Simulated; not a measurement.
# C8Ca4, a composed functional: a self-consistent calculation at fixed positions

Program: an electronic-structure code (development build), plane waves with its own PAW datasets. The cell is strained, with displaced atoms. It was generated, and needn't be a real material.

## Input

Lengths are in Å, energies in eV and positions fractional. Keys for the starting density, mixing and convergence are left out.

```yaml
crystal:
  lattice:
    - [4.21884404, 5.99861528, -0.01999938]
    - [4.29615027, -6.06844971, -0.05052644]
    - [0.2047754, 0.22623548, -3.96931858]
  atoms:
    - { symbol: C, position: [0.31250103, 0.05683111, 0.81277225] }
    - { symbol: C, position: [0.69063348, 0.94165939, 0.20322743] }
    - { symbol: Ca, position: [0.51379334, 0.23444502, 0.28863455] }
    - { symbol: Ca, position: [0.4813146, 0.76832324, 0.70870758] }
    - { symbol: Ca, position: [0.98648632, 0.76690472, 0.22321911] }
    - { symbol: Ca, position: [0.01900022, 0.23764614, 0.77994562] }
    - { symbol: C, position: [0.19335411, 0.94291924, 0.68621975] }
    - { symbol: C, position: [0.81660111, 0.06290914, 0.31536928] }
    - { symbol: C, position: [0.75042205, 0.42967224, 0.67645987] }
    - { symbol: C, position: [0.24929609, 0.56988145, 0.31625581] }
    - { symbol: C, position: [0.74713892, 0.56822674, 0.79369487] }
    - { symbol: C, position: [0.24774741, 0.43093437, 0.19068837] }
kpoints:
  mp_grid: { grid: [3, 3, 5], shift: [0.5, 0.5, 0.5] }
magnetization:
  spin_polarized: false
scf:
  occupations: { method: fermi_dirac, width: 0.0709 }
  lower_state_search: "off"
hamiltonian:
  pseudopotentials: { kind: paw }
  xc: { exchange: pbe, correlation: pbe }
basis:
  ecutwfc: 420
```

## Result

- Free energy: -9271.2897 eV per cell, -772.6075 eV per atom (its zero depends on the PAW datasets)
- Energy extrapolated to zero smearing: -9271.2897 eV per cell
- Valence electrons: 72
- k-points at the start of the run: 23
- Spin: not polarised

Electrons near each atom are the smooth valence density's integral over a sphere (radii in Å: C 1.06, Ca 1.40). The spheres may overlap, only waves up to 11 Å⁻¹ are summed, and the values aren't ionic charges.

| Atom | Electrons |
|---|---|
| C 1 | 4.56 |
| C 2 | 4.47 |
| Ca 3 | 8.39 |
| Ca 4 | 8.40 |
| Ca 5 | 8.37 |
| Ca 6 | 8.40 |
| C 7 | 4.56 |
| C 8 | 4.48 |
| C 9 | 4.54 |
| C 10 | 4.52 |
| C 11 | 4.53 |
| C 12 | 4.52 |

Long-wave Fourier components of the smooth valence density, as its integral over the cell times exp(-iG·r), in electrons:

| h k l | d, Å | Re | Im |
|---|---|---|---|
| 0 1 0 | 7.004 | 3.76 | -0.16 |
| 1 0 0 | 6.887 | 0.03 | -0.60 |
| 1 -1 0 | 6.024 | -0.38 | -0.04 |
| 1 1 0 | 4.250 | -0.09 | -0.27 |
| 0 0 1 | 3.968 | -2.01 | -0.10 |
| 1 -2 0 | 3.656 | -0.18 | 0.13 |
| 2 -1 0 | 3.606 | 7.54 | 0.61 |
| 1 0 1 | 3.564 | 5.26 | -0.87 |
| 0 2 0 | 3.502 | -9.72 | 0.49 |
| 0 1 1 | 3.479 | 0.23 | -0.48 |
| 2 0 0 | 3.444 | 5.42 | 0.08 |
| 0 1 -1 | 3.427 | 0.00 | -0.20 |
| 1 -1 1 | 3.401 | -1.18 | -0.16 |
| 1 0 -1 | 3.325 | 1.80 | -0.36 |

This state isn't known to be the ground state.
